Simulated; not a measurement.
# Pb2AgBr2O2, LDA with spin-orbit coupling: a self-consistent calculation at fixed positions

Program: an electronic-structure code (development build), plane waves with its own PAW datasets. The cell is a crystal's, with a point defect. It was generated, and needn't be a real material.

## Input

Lengths are in Å, energies in eV and positions fractional. Keys for the starting density, mixing and convergence are left out.

```yaml
crystal:
  lattice:
    - [4.076854, -0.004364, 0.004052]
    - [-0.004364, 4.107618, -0.014625]
    - [0.011267, -0.040668, 11.34274]
  atoms:
    - { symbol: Pb, position: [0.249621, 0.251454, 0.890765] }
    - { symbol: Pb, position: [0.74715, 0.742741, 0.112549] }
    - { symbol: Ag, position: [0.760689, 0.749134, 0.655286] }
    - { symbol: Br, position: [0.255576, 0.240111, 0.597681] }
    - { symbol: Br, position: [0.745369, 0.758273, 0.404611] }
    - { symbol: O, position: [0.750566, 0.25061, 0.998703] }
    - { symbol: O, position: [0.260676, 0.735092, 0.001035] }
kpoints:
  mp_grid: { grid: [5, 5, 2], shift: [0.5, 0.5, 0.0] }
magnetization:
  noncollinear: true
  spin_orbit: true
scf:
  occupations: { method: fermi_dirac, width: 0.0171 }
hamiltonian:
  pseudopotentials: { kind: paw_fr }
  xc: lda
basis:
  ecutwfc: 420
```

## Result

- Free energy: -37235.3498 eV per cell, -5319.3357 eV per atom (its zero depends on the PAW datasets)
- Energy extrapolated to zero smearing: -37235.3457 eV per cell
- Valence electrons: 73
- k-points at the start of the run: 26
- Spin: spinor wavefunctions, with every site's spin moment under 0.01 μB

Electrons near each atom are the smooth valence density's integral over a sphere (radii in Å: Pb 1.40, Ag 1.40, Br 1.40, O 0.95). The spheres may overlap, only waves up to 11 Å⁻¹ are summed, and the values aren't ionic charges.

| Atom | Electrons |
|---|---|
| Pb 1 | 11.92 |
| Pb 2 | 11.88 |
| Ag 3 | 17.79 |
| Br 4 | 5.92 |
| Br 5 | 5.88 |
| O 6 | 5.51 |
| O 7 | 5.51 |

Long-wave Fourier components of the smooth valence density, as its integral over the cell times exp(-iG·r), in electrons:

| h k l | d, Å | Re | Im |
|---|---|---|---|
| 0 0 1 | 11.342 | 10.9 | 15.0 |
| 0 0 2 | 5.671 | 12.9 | -15.4 |
| 0 1 0 | 4.107 | -0.60 | 14.9 |
| 1 0 0 | 4.077 | 0.26 | 14.9 |
| 0 1 -1 | 3.871 | -5.79 | -8.58 |
| 0 1 1 | 3.853 | 3.36 | -8.18 |
| 1 0 1 | 3.839 | 3.65 | -7.39 |
| 1 0 -1 | 3.834 | -5.17 | -9.21 |
| 0 0 3 | 3.781 | 17.3 | 3.21 |
| 0 1 -2 | 3.338 | -23.1 | -5.58 |
| 0 1 2 | 3.315 | 22.2 | -4.87 |
| 1 0 2 | 3.313 | 21.5 | -5.83 |
| 1 0 -2 | 3.307 | -23.0 | -4.50 |
| 1 -1 0 | 2.897 | 23.2 | -0.36 |

This state isn't known to be the ground state.
